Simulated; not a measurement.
# InAg2Tm, PBE: a self-consistent calculation at fixed positions

Program: an electronic-structure code (development build), plane waves with its own PAW datasets. The cell is disordered. It was generated, and needn't be a real material.

## Input

Lengths are in Å, energies in eV and positions fractional. Keys for the starting density, mixing and convergence are left out.

```yaml
crystal:
  lattice:
    - [4.13584, 0.271254, -0.110184]
    - [-0.75817, 4.866772, -0.655401]
    - [-0.490175, -0.828327, 4.581774]
  atoms:
    - { symbol: In, position: [0.388046, 0.629789, 0.319616] }
    - { symbol: Ag, position: [0.846069, 0.712232, 0.975598] }
    - { symbol: Ag, position: [0.879175, 0.321991, 0.431819] }
    - { symbol: Tm, position: [0.446822, 0.1423, 0.822029] }
kpoints:
  mp_grid: { grid: [5, 4, 4], shift: [0.5, 0.0, 0.5] }
magnetization:
  spin_polarized: false
scf:
  occupations: { method: fermi_dirac }
  lower_state_search: "off"
hamiltonian:
  pseudopotentials: { kind: paw }
  xc: pbe
basis:
  ecutwfc: 420
```

## Result

- Free energy: -33690.0612 eV per cell, -8422.5153 eV per atom (its zero depends on the PAW datasets)
- Energy extrapolated to zero smearing: -33689.8593 eV per cell
- Valence electrons: 74
- k-points at the start of the run: 40
- Spin: not polarised

Electrons near each atom are the smooth valence density's integral over a sphere (radii in Å: In 1.40, Ag 1.40, Tm 1.40). The spheres may overlap, only waves up to 11 Å⁻¹ are summed, and the values aren't ionic charges.

| Atom | Electrons |
|---|---|
| In 1 | 11.65 |
| Ag 2 | 18.13 |
| Ag 3 | 18.16 |
| Tm 4 | 20.93 |

Long-wave Fourier components of the smooth valence density, as its integral over the cell times exp(-iG·r), in electrons:

| h k l | d, Å | Re | Im |
|---|---|---|---|
| 0 1 0 | 4.719 | -5.67 | -6.40 |
| 0 0 1 | 4.417 | 5.25 | 3.86 |
| 1 0 0 | 4.068 | -4.99 | 10.7 |
| 0 1 -1 | 3.860 | -0.92 | -0.60 |
| 1 -1 0 | 3.305 | -8.79 | -12.8 |
| 1 0 -1 | 3.292 | -7.82 | 13.7 |
| 1 1 0 | 2.898 | -13.6 | 0.10 |
| 1 1 -1 | 2.864 | -9.75 | 40.2 |
| 0 1 1 | 2.826 | 17.2 | 28.7 |
| 1 0 1 | 2.762 | -2.92 | -8.53 |
| 1 -1 1 | 2.740 | 37.3 | -20.6 |
| 1 -1 -1 | 2.561 | -6.34 | -21.0 |
| 0 2 -1 | 2.405 | -15.2 | -14.3 |
| 0 2 0 | 2.360 | -18.6 | -15.6 |

This state isn't known to be the ground state.
